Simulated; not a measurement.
# S4Ga2, PBE: a self-consistent calculation at fixed positions

Program: an electronic-structure code (development build), plane waves with its own PAW datasets. The cell is a known structure type with other elements put in, at an estimated volume. It was generated, and needn't be a real material.

## Input

Lengths are in Å, energies in eV and positions fractional. Keys for the starting density, mixing and convergence are left out.

```yaml
crystal:
  lattice:
    - [0.0, 5.563041, 0.0]
    - [5.563041, 0.0, 0.0]
    - [2.781521, 2.781521, -4.47404]
  atoms:
    - { symbol: S, position: [0.375, 0.3522, 0.75] }
    - { symbol: S, position: [0.6478, 0.125, 0.25] }
    - { symbol: S, position: [0.875, 0.8978, 0.75] }
    - { symbol: S, position: [0.1022, 0.625, 0.25] }
    - { symbol: Ga, position: [0.0, 0.0, 0.0] }
    - { symbol: Ga, position: [0.75, 0.25, 0.5] }
kpoints:
  mp_grid: { grid: [4, 4, 4], shift: [0.0, 0.0, 0.0] }
magnetization:
  spin_polarized: false
scf:
  occupations: { method: fermi_dirac }
  lower_state_search: "off"
hamiltonian:
  pseudopotentials: { kind: paw }
  xc: pbe
basis:
  ecutwfc: 420
```

## Result

- Free energy: -11174.9496 eV per cell, -1862.4916 eV per atom (its zero depends on the PAW datasets)
- Energy extrapolated to zero smearing: -11174.8288 eV per cell
- Valence electrons: 50
- k-points at the start of the run: 13
- Spin: not polarised

Electrons near each atom are the smooth valence density's integral over a sphere (radii in Å: S 1.32, Ga 1.40). The spheres may overlap, only waves up to 11 Å⁻¹ are summed, and the values aren't ionic charges.

| Atom | Electrons |
|---|---|
| S 1 | 5.33 |
| S 2 | 5.33 |
| S 3 | 5.33 |
| S 4 | 5.33 |
| Ga 5 | 12.74 |
| Ga 6 | 12.74 |

Long-wave Fourier components of the smooth valence density, as its integral over the cell times exp(-iG·r), in electrons:

| h k l | d, Å | Re | Im |
|---|---|---|---|
| 0 1 0 | 4.724 | 11.7 | -11.7 |
| 0 1 1 | 4.724 | 11.7 | 11.7 |
| 1 0 0 | 4.724 | 11.7 | 11.7 |
| 1 0 1 | 4.724 | 11.7 | -11.7 |
| 1 1 0 | 2.954 | 18.0 | 10.1 |
| 1 1 2 | 2.954 | 18.0 | -10.1 |
| 1 -1 1 | 2.954 | 18.0 | 10.1 |
| 1 -1 -1 | 2.954 | 18.0 | -10.1 |
| 0 2 1 | 2.781 | 8.57 | 0.00 |
| 2 0 1 | 2.781 | 8.57 | 0.00 |
| 0 1 2 | 2.629 | 7.92 | -7.92 |
| 0 1 -1 | 2.629 | 7.92 | 7.92 |
| 1 0 2 | 2.629 | 7.92 | 7.92 |
| 1 0 -1 | 2.629 | 7.92 | -7.92 |

This state isn't known to be the ground state.
